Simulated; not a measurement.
# BrO6Ba2Nd, a composed functional: a self-consistent calculation at fixed positions

Program: an electronic-structure code (development build), plane waves with its own PAW datasets. The cell is a known structure type with other elements put in, then strained and with its atoms displaced. It was generated, and needn't be a real material.

## Input

Lengths are in Å, energies in eV and positions fractional. Keys for the starting density, mixing and convergence are left out.

```yaml
crystal:
  lattice:
    - [0.07238, 6.078291, -0.022672]
    - [6.423743, 0.07238, 0.007417]
    - [3.242805, 3.091403, -4.415229]
  atoms:
    - { symbol: Br, position: [0.474414, 0.496063, 0.006435] }
    - { symbol: O, position: [0.290656, 0.240917, 0.017496] }
    - { symbol: O, position: [0.245479, 0.719386, 0.009006] }
    - { symbol: O, position: [0.680354, 0.771847, 0.997763] }
    - { symbol: O, position: [0.778594, 0.271101, 0.007956] }
    - { symbol: Ba, position: [0.750998, 0.24858, 0.521295] }
    - { symbol: Ba, position: [0.253637, 0.767989, 0.526309] }
    - { symbol: O, position: [0.315913, 0.253004, 0.449723] }
    - { symbol: O, position: [0.716967, 0.686932, 0.558024] }
    - { symbol: Nd, position: [0.016776, 0.030594, 0.005527] }
kpoints:
  mp_grid: { grid: [4, 4, 4], shift: [0.0, 0.5, 0.5] }
magnetization:
  spin_polarized: false
scf:
  occupations: { method: fermi_dirac }
  lower_state_search: standard
hamiltonian:
  pseudopotentials: { kind: paw }
  xc: { exchange: r2scan, correlation: pbesol }
basis:
  ecutwfc: 500
```

## Result

- Free energy: -25523.7227 eV per cell, -2552.3723 eV per atom (its zero depends on the PAW datasets)
- Energy extrapolated to zero smearing: -25523.6027 eV per cell
- Valence electrons: 77
- k-points at the start of the run: 32
- Spin: not polarised

Electrons near each atom are the smooth valence density's integral over a sphere (radii in Å: Br 1.40, O 0.95, Ba 1.40, Nd 1.40). The spheres may overlap, only waves up to 11 Å⁻¹ are summed, and the values aren't ionic charges.

| Atom | Electrons |
|---|---|
| Br 1 | 6.41 |
| O 2 | 5.69 |
| O 3 | 5.62 |
| O 4 | 5.56 |
| O 5 | 5.64 |
| Ba 6 | 7.31 |
| Ba 7 | 7.30 |
| O 8 | 5.63 |
| O 9 | 5.63 |
| Nd 10 | 11.65 |

Long-wave Fourier components of the smooth valence density, as its integral over the cell times exp(-iG·r), in electrons:

| h k l | d, Å | Re | Im |
|---|---|---|---|
| 0 1 0 | 5.197 | 3.18 | -2.64 |
| 0 1 1 | 5.185 | 1.47 | -2.24 |
| 1 0 1 | 5.021 | 2.11 | -2.14 |
| 1 0 0 | 4.986 | -0.64 | -1.71 |
| 1 1 1 | 4.466 | 12.5 | -0.46 |
| 0 0 1 | 4.407 | 13.6 | 0.37 |
| 1 -1 0 | 4.364 | 11.2 | 0.27 |
| 0 2 1 | 3.211 | 7.08 | -0.36 |
| 1 1 2 | 3.143 | 6.93 | -6.23 |
| 1 1 0 | 3.131 | 8.33 | -3.68 |
| 1 -1 1 | 3.112 | 6.97 | 4.79 |
| 1 -1 -1 | 3.090 | 7.43 | 6.86 |
| 2 0 1 | 3.038 | 8.89 | -3.29 |
| 1 2 2 | 2.727 | 2.88 | -3.45 |

This state isn't known to be the ground state.
